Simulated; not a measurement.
# Ge2N2Cu2, HSE06: a self-consistent calculation at fixed positions

Program: an electronic-structure code (development build), plane waves with its own PAW datasets. The cell is a known structure type with other elements put in, then strained and with its atoms displaced. It was generated, and needn't be a real material.

## Input

Lengths are in Å, energies in eV and positions fractional. Keys for the starting density, mixing and convergence are left out.

```yaml
crystal:
  lattice:
    - [3.700991, -0.001659, -0.023121]
    - [-1.851933, 3.188103, -0.022093]
    - [-0.042315, -0.07112, 6.349325]
  atoms:
    - { symbol: Ge, position: [0.080282, 0.042952, 0.035367] }
    - { symbol: Ge, position: [0.036346, 0.014546, 0.501739] }
    - { symbol: "N", position: [0.318668, 0.641985, 0.775471] }
    - { symbol: "N", position: [0.616633, 0.319434, 0.299737] }
    - { symbol: Cu, position: [0.31133, 0.730672, 0.26606], spin: 1.0 }
    - { symbol: Cu, position: [0.664803, 0.380822, 0.770877], spin: 1.0 }
kpoints:
  mp_grid: { grid: [3, 3, 2], shift: [0, 0, 0] }
magnetization:
  spin_polarized: true
scf:
  occupations: { method: fermi_dirac }
hamiltonian:
  pseudopotentials: { kind: paw }
  xc: hse06
basis:
  ecutwfc: 420
```

## Result

The hybrid ran on the mesh above. Its free energy and density were then corrected to a 6×6×3 mesh, by adding the change that a PBE run showed between the two meshes.

- Free energy: -22600.8959 eV per cell, -3766.8160 eV per atom (its zero depends on the PAW datasets)
- Valence electrons: 76
- k-points at the start of the run: 10
- Spin: collinear
- Total spin moment of the cell: about 0.1 μB

Electrons near each atom are the smooth valence density's integral over a sphere (radii in Å: Ge 1.40, N 1.02, Cu 1.40). The spheres may overlap, only waves up to 11 Å⁻¹ are summed, and the values aren't ionic charges. The spin moments are the program's own, from other spheres that don't overlap.

| Atom | Electrons | Spin moment, μB |
|---|---|---|
| Ge 1 | 12.73 | 0.00 |
| Ge 2 | 12.71 | 0.00 |
| N 3 | 4.60 | 0.07 |
| N 4 | 4.70 | 0.00 |
| Cu 5 | 19.18 | 0.00 |
| Cu 6 | 18.91 | 0.05 |

Long-wave Fourier components of the smooth valence density, as its integral over the cell times exp(-iG·r), in electrons:

| h k l | d, Å | Re | Im |
|---|---|---|---|
| 0 0 1 | 6.348 | -0.44 | -2.49 |
| 1 -1 0 | 3.202 | 0.55 | -11.3 |
| 1 0 0 | 3.199 | 0.93 | -8.83 |
| 0 1 0 | 3.187 | 2.89 | 0.72 |
| 0 0 2 | 3.174 | -16.5 | 5.55 |
| 1 0 -1 | 2.882 | 20.4 | 2.17 |
| 0 1 -1 | 2.873 | -19.5 | 8.32 |
| 1 -1 -1 | 2.859 | -13.8 | -8.94 |
| 1 -1 1 | 2.858 | 14.9 | 5.08 |
| 1 0 1 | 2.832 | -22.2 | -3.11 |
| 0 1 1 | 2.823 | 16.2 | -14.1 |
| 1 0 -2 | 2.278 | 29.9 | 3.70 |
| 0 1 -2 | 2.274 | 28.1 | 0.72 |
| 1 -1 -2 | 2.254 | 27.9 | 10.1 |

This state isn't known to be the ground state.
